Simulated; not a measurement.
# Ca4Si4Mg4, r2SCAN: a self-consistent calculation at fixed positions

Program: an electronic-structure code (development build), plane waves with its own PAW datasets. The cell is strained, with displaced atoms. It was generated, and needn't be a real material.

## Input

Lengths are in Å, energies in eV and positions fractional. Keys for the starting density, mixing and convergence are left out.

```yaml
crystal:
  lattice:
    - [7.613563, 0.0179, 0.048925]
    - [0.010608, 4.369298, -0.047085]
    - [0.05452, -0.088533, 8.390118]
  atoms:
    - { symbol: Ca, position: [0.021573, 0.25043, 0.676804] }
    - { symbol: Ca, position: [0.483814, 0.7581, 0.161325] }
    - { symbol: Ca, position: [0.52157, 0.239469, 0.819343] }
    - { symbol: Ca, position: [0.994905, 0.786499, 0.324457] }
    - { symbol: Si, position: [0.274422, 0.234839, 0.374223] }
    - { symbol: Si, position: [0.236702, 0.776344, 0.900083] }
    - { symbol: Si, position: [0.766857, 0.249561, 0.133122] }
    - { symbol: Si, position: [0.727696, 0.752256, 0.614566] }
    - { symbol: Mg, position: [0.133813, 0.22696, 0.057851] }
    - { symbol: Mg, position: [0.347232, 0.759756, 0.576209] }
    - { symbol: Mg, position: [0.635235, 0.274467, 0.438781] }
    - { symbol: Mg, position: [0.87171, 0.738607, 0.922143] }
kpoints:
  mp_grid: { grid: [3, 4, 2], shift: [0.5, 0.5, 0.5] }
magnetization:
  spin_polarized: false
scf:
  occupations: { method: fermi_dirac }
  lower_state_search: "off"
hamiltonian:
  pseudopotentials: { kind: paw }
  xc: r2scan
basis:
  ecutwfc: 500
```

## Result

- Free energy: -17554.0009 eV per cell, -1462.8334 eV per atom (its zero depends on the PAW datasets)
- Energy extrapolated to zero smearing: -17553.9941 eV per cell
- Valence electrons: 96
- k-points at the start of the run: 12
- Spin: not polarised

Electrons near each atom are the smooth valence density's integral over a sphere (radii in Å: Ca 1.40, Si 1.40, Mg 1.40). The spheres may overlap, only waves up to 11 Å⁻¹ are summed, and the values aren't ionic charges.

| Atom | Electrons |
|---|---|
| Ca 1 | 8.41 |
| Ca 2 | 8.44 |
| Ca 3 | 8.42 |
| Ca 4 | 8.42 |
| Si 5 | 3.23 |
| Si 6 | 3.32 |
| Si 7 | 3.20 |
| Si 8 | 3.24 |
| Mg 9 | 9.04 |
| Mg 10 | 8.92 |
| Mg 11 | 8.97 |
| Mg 12 | 8.93 |

Long-wave Fourier components of the smooth valence density, as the integral over the cell of the density times exp(-iG·r), in electrons:

| h k l | d, Å | Re | Im |
|---|---|---|---|
| 0 0 1 | 8.388 | 0.62 | 1.67 |
| 1 0 0 | 7.613 | 0.85 | -1.43 |
| 1 0 1 | 5.674 | 6.76 | -0.30 |
| 1 0 -1 | 5.601 | 6.94 | -0.50 |
| 0 1 0 | 4.369 | 3.01 | -0.04 |
| 0 0 2 | 4.194 | 5.71 | -0.61 |
| 0 1 -1 | 3.909 | -4.16 | 2.01 |
| 0 1 1 | 3.841 | 6.32 | -0.38 |
| 2 0 0 | 3.807 | 13.4 | -2.04 |
| 1 1 0 | 3.797 | 2.87 | -2.27 |
| 1 -1 0 | 3.781 | 0.32 | -3.67 |
| 1 0 2 | 3.694 | -12.5 | 0.97 |
| 1 0 -2 | 3.654 | 12.3 | -3.09 |
| 2 0 1 | 3.483 | -4.32 | 0.52 |

This state isn't known to be the ground state.
